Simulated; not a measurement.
# GeBr2, a composed functional: a self-consistent calculation at fixed positions

Program: an electronic-structure code (development build), plane waves with its own PAW datasets. The cell is a known structure type with other elements put in, at an estimated volume, with no exact symmetry. It was generated, and needn't be a real material.

## Input

Lengths are in Å, energies in eV and positions fractional. Keys for the starting density, mixing and convergence are left out.

```yaml
crystal:
  lattice:
    - [3.87005409, 0.09059869, -0.04887195]
    - [-1.8565657, 3.30243889, 0.1112204]
    - [-0.08029783, 0.16465009, 6.04861499]
  atoms:
    - { symbol: Ge, position: [0.051958, 0.959917, 0.995356] }
    - { symbol: Br, position: [0.265134, 0.647123, 0.214255] }
    - { symbol: Br, position: [0.625468, 0.399961, 0.789953] }
kpoints:
  mp_grid: { grid: [5, 5, 3], shift: [0.5, 0.5, 0.5] }
magnetization:
  spin_polarized: false
scf:
  occupations: { method: fermi_dirac, width: 0.0664 }
  lower_state_search: "off"
hamiltonian:
  pseudopotentials: { kind: paw }
  xc: { exchange: { b88: 0.25, rpbe: 0.75 }, correlation: pbesol }
basis:
  ecutwfc: 420
```

## Result

- Free energy: -9902.0899 eV per cell, -3300.6966 eV per atom (its zero depends on the PAW datasets)
- Energy extrapolated to zero smearing: -9902.0898 eV per cell
- Valence electrons: 28
- k-points at the start of the run: 38
- Spin: not polarised

Electrons near each atom are the smooth valence density's integral over a sphere (radii in Å: Ge 1.40, Br 1.40). The spheres may overlap, only waves up to 11 Å⁻¹ are summed, and the values aren't ionic charges.

| Atom | Electrons |
|---|---|
| Ge 1 | 13.29 |
| Br 2 | 6.35 |
| Br 3 | 6.27 |

Long-wave Fourier components of the smooth valence density, as its integral over the cell times exp(-iG·r), in electrons:

| h k l | d, Å | Re | Im |
|---|---|---|---|
| 0 0 1 | 6.041 | 15.1 | 0.34 |
| 1 0 0 | 3.418 | 6.93 | -4.22 |
| 0 1 0 | 3.341 | 5.06 | 3.20 |
| 1 -1 0 | 3.279 | 6.47 | -6.41 |
| 0 0 2 | 3.020 | 4.57 | 0.69 |
| 0 1 1 | 2.993 | 12.2 | 2.11 |
| 1 0 1 | 2.979 | 3.96 | -4.60 |
| 1 0 -1 | 2.971 | 13.1 | -1.70 |
| 1 -1 -1 | 2.944 | 3.12 | -8.05 |
| 0 1 -1 | 2.859 | 4.73 | 2.66 |
| 1 -1 1 | 2.823 | 11.7 | -2.71 |
| 0 1 2 | 2.303 | 10.6 | 1.97 |
| 1 -1 -2 | 2.279 | 6.18 | -5.03 |
| 1 0 2 | 2.267 | 7.63 | -2.15 |

This state isn't known to be the ground state.
